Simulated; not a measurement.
# SrO4Cl2Sb2, BLYP: a self-consistent calculation at fixed positions

Program: an electronic-structure code (development build), plane waves with its own PAW datasets. The cell is a crystal's, with a point defect. It was generated, and needn't be a real material.

## Input

Lengths are in Å, energies in eV and positions fractional. Keys for the starting density, mixing and convergence are left out.

```yaml
crystal:
  lattice:
    - [5.826246, -0.044251, 0.031585]
    - [2.961516, -6.285154, -0.048867]
    - [-0.029776, -0.055738, -5.425356]
  atoms:
    - { symbol: Sr, position: [0.124883, 0.737663, 0.257614] }
    - { symbol: O, position: [0.302827, 0.97714, 0.010565] }
    - { symbol: O, position: [0.731259, 0.017153, 0.494436] }
    - { symbol: O, position: [0.757739, 0.98712, 0.011701] }
    - { symbol: O, position: [0.307012, 0.002965, 0.486173] }
    - { symbol: Cl, position: [0.289423, 0.487377, 0.744913] }
    - { symbol: Cl, position: [0.73593, 0.48001, 0.217752] }
    - { symbol: Sb, position: [0.549511, 0.874575, 0.763698] }
    - { symbol: Sb, position: [0.476087, 0.130809, 0.258182] }
kpoints:
  mp_grid: { grid: [4, 3, 4], shift: [0.5, 0.5, 0.0] }
magnetization:
  spin_polarized: false
scf:
  occupations: { method: fermi_dirac, width: 0.0534 }
  lower_state_search: "off"
hamiltonian:
  pseudopotentials: { kind: paw }
  xc: blyp
basis:
  ecutwfc: 420
```

## Result

- Free energy: -21007.7823 eV per cell, -2334.1980 eV per atom (its zero depends on the PAW datasets)
- Energy extrapolated to zero smearing: -21007.7690 eV per cell
- Valence electrons: 78
- k-points at the start of the run: 24
- Spin: not polarised

Electrons near each atom are the smooth valence density's integral over a sphere (radii in Å: Sr 1.40, O 0.95, Cl 1.28, Sb 1.40). The spheres may overlap, only waves up to 11 Å⁻¹ are summed, and the values aren't ionic charges.

| Atom | Electrons |
|---|---|
| Sr 1 | 7.97 |
| O 2 | 5.70 |
| O 3 | 5.72 |
| O 4 | 5.64 |
| O 5 | 5.71 |
| Cl 6 | 6.16 |
| Cl 7 | 6.12 |
| Sb 8 | 13.36 |
| Sb 9 | 13.56 |

Long-wave Fourier components of the smooth valence density, as its integral over the cell times exp(-iG·r), in electrons:

| h k l | d, Å | Re | Im |
|---|---|---|---|
| 0 1 0 | 6.261 | 27.6 | 6.73 |
| 0 0 1 | 5.424 | 1.05 | -8.64 |
| 1 1 0 | 5.314 | -16.3 | 7.96 |
| 1 0 0 | 5.251 | -24.0 | -2.39 |
| 0 1 1 | 4.143 | -9.85 | 1.67 |
| 0 1 -1 | 4.058 | 8.65 | 3.27 |
| 1 0 -1 | 3.809 | 0.41 | 5.63 |
| 1 1 -1 | 3.798 | -5.90 | 2.41 |
| 1 1 1 | 3.793 | 6.73 | -7.00 |
| 1 0 1 | 3.738 | 0.34 | -2.45 |
| 1 2 0 | 3.418 | -11.8 | 3.62 |
| 1 -1 0 | 3.369 | -16.6 | -2.23 |
| 0 2 0 | 3.131 | 19.8 | 1.69 |
| 2 1 0 | 2.913 | 10.8 | 1.79 |

This state isn't known to be the ground state.
